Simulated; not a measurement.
# S2CuSc, PBE0: a self-consistent calculation at fixed positions

Program: an electronic-structure code (development build), plane waves with its own PAW datasets. The cell matches entry 1527295 of the Crystallography Open Database, at 0.989 times its volume per atom.

## Input

Lengths are in Å, energies in eV and positions fractional. Keys for the starting density, mixing and convergence are left out.

```yaml
crystal:
  lattice:
    - [1.85964, 3.220989, 0.0]
    - [-1.85964, 3.220989, 0.0]
    - [0.0, 0.0, 6.075101]
  atoms:
    - { symbol: S, position: [0.3333, 0.3334, 0.776] }
    - { symbol: S, position: [0.6667, 0.6666, 0.2542] }
    - { symbol: Cu, position: [0.3333, 0.3334, 0.4126], spin: 1.0 }
    - { symbol: Sc, position: [0.0, 0.0, 0.0] }
kpoints:
  mp_grid: { grid: [3, 3, 2], shift: [0, 0, 0] }
magnetization:
  spin_polarized: true
scf:
  occupations: { method: fermi_dirac }
hamiltonian:
  pseudopotentials: { kind: paw }
  xc: pbe0
basis:
  ecutwfc: 420
```

## Result

The hybrid ran on the mesh above. Its free energy and density were then corrected to a 6×6×3 mesh, by adding the change that a PBE run showed between the two meshes.

- Free energy: -10571.8565 eV per cell, -2642.9641 eV per atom (its zero depends on the PAW datasets)
- Valence electrons: 42
- k-points at the start of the run: 8
- Spin: collinear, with every site's spin moment under 0.01 μB

Electrons near each atom are the smooth valence density's integral over a sphere (radii in Å: S 1.32, Cu 1.40, Sc 1.40). The spheres may overlap, only waves up to 11 Å⁻¹ are summed, and the values aren't ionic charges.

| Atom | Electrons |
|---|---|
| S 1 | 5.54 |
| S 2 | 5.55 |
| Cu 3 | 18.79 |
| Sc 4 | 9.51 |

Long-wave Fourier components of the smooth valence density, as its integral over the cell times exp(-iG·r), in electrons:

| h k l | d, Å | Re | Im |
|---|---|---|---|
| 0 0 1 | 6.075 | -5.17 | -9.19 |
| 0 1 0 | 3.221 | -3.96 | -13.0 |
| 1 1 0 | 3.221 | -3.95 | 13.0 |
| 1 0 0 | 3.221 | -3.95 | -13.0 |
| 0 0 2 | 3.038 | 7.72 | 14.1 |
| 0 1 1 | 2.846 | 9.52 | 13.9 |
| 0 1 -1 | 2.846 | 14.1 | 6.39 |
| 1 0 1 | 2.846 | 9.52 | 13.9 |
| 1 0 -1 | 2.846 | 14.1 | 6.39 |
| 1 1 1 | 2.846 | 14.1 | -6.39 |
| 1 1 -1 | 2.846 | 9.52 | -13.9 |
| 0 1 2 | 2.210 | 12.9 | -10.6 |
| 0 1 -2 | 2.210 | -6.93 | 0.80 |
| 1 0 2 | 2.210 | 12.9 | -10.6 |

This state isn't known to be the ground state.
